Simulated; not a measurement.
# DyMn2, r2SCAN: a self-consistent calculation at fixed positions

Program: an electronic-structure code (development build), plane waves with its own PAW datasets. The cell is disordered. It was generated, and needn't be a real material.

## Input

Lengths are in Å, energies in eV and positions fractional. Keys for the starting density, mixing and convergence are left out.

```yaml
crystal:
  lattice:
    - [4.404252, 0.483938, -0.259016]
    - [0.027434, 3.322561, -0.453014]
    - [-0.273466, 0.149612, 3.581072]
  atoms:
    - { symbol: Dy, position: [0.999489, 0.740772, 0.406744] }
    - { symbol: Mn, position: [0.554486, 0.32941, 0.568098] }
    - { symbol: Mn, position: [0.442589, 0.89268, 0.011043] }
kpoints:
  mp_grid: { grid: [4, 5, 5], shift: [0.5, 0.0, 0.5] }
magnetization:
  spin_polarized: false
scf:
  occupations: { method: fermi_dirac, width: 0.0141 }
  lower_state_search: standard
hamiltonian:
  pseudopotentials: { kind: paw }
  xc: r2scan
basis:
  ecutwfc: 500
```

## Result

- Free energy: -18418.0950 eV per cell, -6139.3650 eV per atom (its zero depends on the PAW datasets)
- Energy extrapolated to zero smearing: -18418.0913 eV per cell
- Valence electrons: 50
- k-points at the start of the run: 50
- Spin: not polarised

Electrons near each atom are the smooth valence density's integral over a sphere (radii in Å: Dy 1.40, Mn 1.40). The spheres may overlap, only waves up to 11 Å⁻¹ are summed, and the values aren't ionic charges.

| Atom | Electrons |
|---|---|
| Dy 1 | 18.11 |
| Mn 2 | 14.74 |
| Mn 3 | 14.69 |

Long-wave Fourier components of the smooth valence density, as its integral over the cell times exp(-iG·r), in electrons:

| h k l | d, Å | Re | Im |
|---|---|---|---|
| 1 0 0 | 4.373 | -7.81 | -0.17 |
| 0 0 1 | 3.553 | -10.7 | -3.82 |
| 0 1 0 | 3.317 | 2.58 | 10.7 |
| 1 0 -1 | 2.934 | -9.46 | 3.42 |
| 1 1 0 | 2.800 | 1.60 | 10.0 |
| 1 0 1 | 2.610 | -11.6 | -15.5 |
| 0 1 -1 | 2.527 | 1.89 | 5.94 |
| 1 -1 0 | 2.509 | -7.89 | -17.1 |
| 1 1 -1 | 2.370 | -12.7 | -24.8 |
| 0 1 1 | 2.334 | 20.2 | 1.91 |
| 2 0 0 | 2.186 | 21.8 | 0.29 |
| 1 1 1 | 2.061 | -6.28 | -15.7 |
| 1 -1 -1 | 2.058 | -6.30 | 15.4 |
| 1 -1 1 | 2.042 | -9.50 | 17.8 |

This state isn't known to be the ground state.
